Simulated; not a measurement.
# Pt4Sr2Zn8, PBE: a self-consistent calculation at fixed positions

Program: an electronic-structure code (development build), plane waves with its own PAW datasets. The cell is disordered. It was generated, and needn't be a real material.

## Input

Lengths are in Å, energies in eV and positions fractional. Keys for the starting density, mixing and convergence are left out.

```yaml
crystal:
  lattice:
    - [5.939296, -0.614943, 1.731413]
    - [0.487211, 6.174692, -0.111271]
    - [0.300259, 0.176677, 7.028635]
  atoms:
    - { symbol: Pt, position: [0.376286, 0.777955, 0.414424] }
    - { symbol: Pt, position: [0.281522, 0.113586, 0.635608] }
    - { symbol: Pt, position: [0.834992, 0.970731, 0.871671] }
    - { symbol: Pt, position: [0.155818, 0.747726, 0.937745] }
    - { symbol: Sr, position: [0.91367, 0.184055, 0.47084] }
    - { symbol: Sr, position: [0.601275, 0.285406, 0.185867] }
    - { symbol: Zn, position: [0.80429, 0.823146, 0.251391] }
    - { symbol: Zn, position: [0.502991, 0.716294, 0.047816] }
    - { symbol: Zn, position: [0.715486, 0.474305, 0.797894] }
    - { symbol: Zn, position: [0.513056, 0.461192, 0.568101] }
    - { symbol: Zn, position: [0.114061, 0.513046, 0.659174] }
    - { symbol: Zn, position: [0.425845, 0.064601, 0.919808] }
    - { symbol: Zn, position: [0.09533, 0.29685, 0.966939] }
    - { symbol: Zn, position: [0.611431, 0.82132, 0.651582] }
kpoints:
  mp_grid: { grid: [3, 3, 3], shift: [0.0, 0.0, 0.0] }
magnetization:
  spin_polarized: false
scf:
  occupations: { method: fermi_dirac }
  lower_state_search: "off"
hamiltonian:
  pseudopotentials: { kind: paw }
  xc: pbe
basis:
  ecutwfc: 420
```

## Result

- Free energy: -83733.0187 eV per cell, -5980.9299 eV per atom (its zero depends on the PAW datasets)
- Energy extrapolated to zero smearing: -83732.9171 eV per cell
- Valence electrons: 188
- k-points at the start of the run: 14
- Spin: not polarised

Electrons near each atom are the smooth valence density's integral over a sphere (radii in Å: Pt 1.40, Sr 1.40, Zn 1.40). The spheres may overlap, only waves up to 11 Å⁻¹ are summed, and the values aren't ionic charges.

| Atom | Electrons |
|---|---|
| Pt 1 | 17.12 |
| Pt 2 | 17.17 |
| Pt 3 | 17.10 |
| Pt 4 | 17.01 |
| Sr 5 | 8.20 |
| Sr 6 | 8.22 |
| Zn 7 | 11.28 |
| Zn 8 | 11.67 |
| Zn 9 | 11.53 |
| Zn 10 | 11.69 |
| Zn 11 | 11.63 |
| Zn 12 | 11.73 |
| Zn 13 | 11.35 |
| Zn 14 | 11.62 |

Long-wave Fourier components of the smooth valence density, as its integral over the cell times exp(-iG·r), in electrons:

| h k l | d, Å | Re | Im |
|---|---|---|---|
| 0 0 1 | 6.674 | 8.50 | 39.3 |
| 0 1 0 | 6.191 | 13.6 | 20.9 |
| 1 0 0 | 5.894 | -18.2 | -6.53 |
| 1 0 1 | 5.336 | 24.7 | 13.6 |
| 0 1 1 | 4.586 | 19.3 | 4.51 |
| 0 1 -1 | 4.493 | -1.19 | 5.63 |
| 1 -1 0 | 4.342 | 2.58 | 14.5 |
| 1 1 0 | 4.199 | -1.82 | -12.2 |
| 1 -1 1 | 4.070 | 2.42 | -1.74 |
| 1 1 1 | 4.014 | 0.50 | -0.31 |
| 1 0 -1 | 3.853 | 5.90 | 0.12 |
| 1 0 2 | 3.403 | -10.1 | -13.3 |
| 0 0 2 | 3.337 | 16.6 | 4.99 |
| 1 -1 -1 | 3.322 | -12.3 | -4.37 |

This state isn't known to be the ground state.
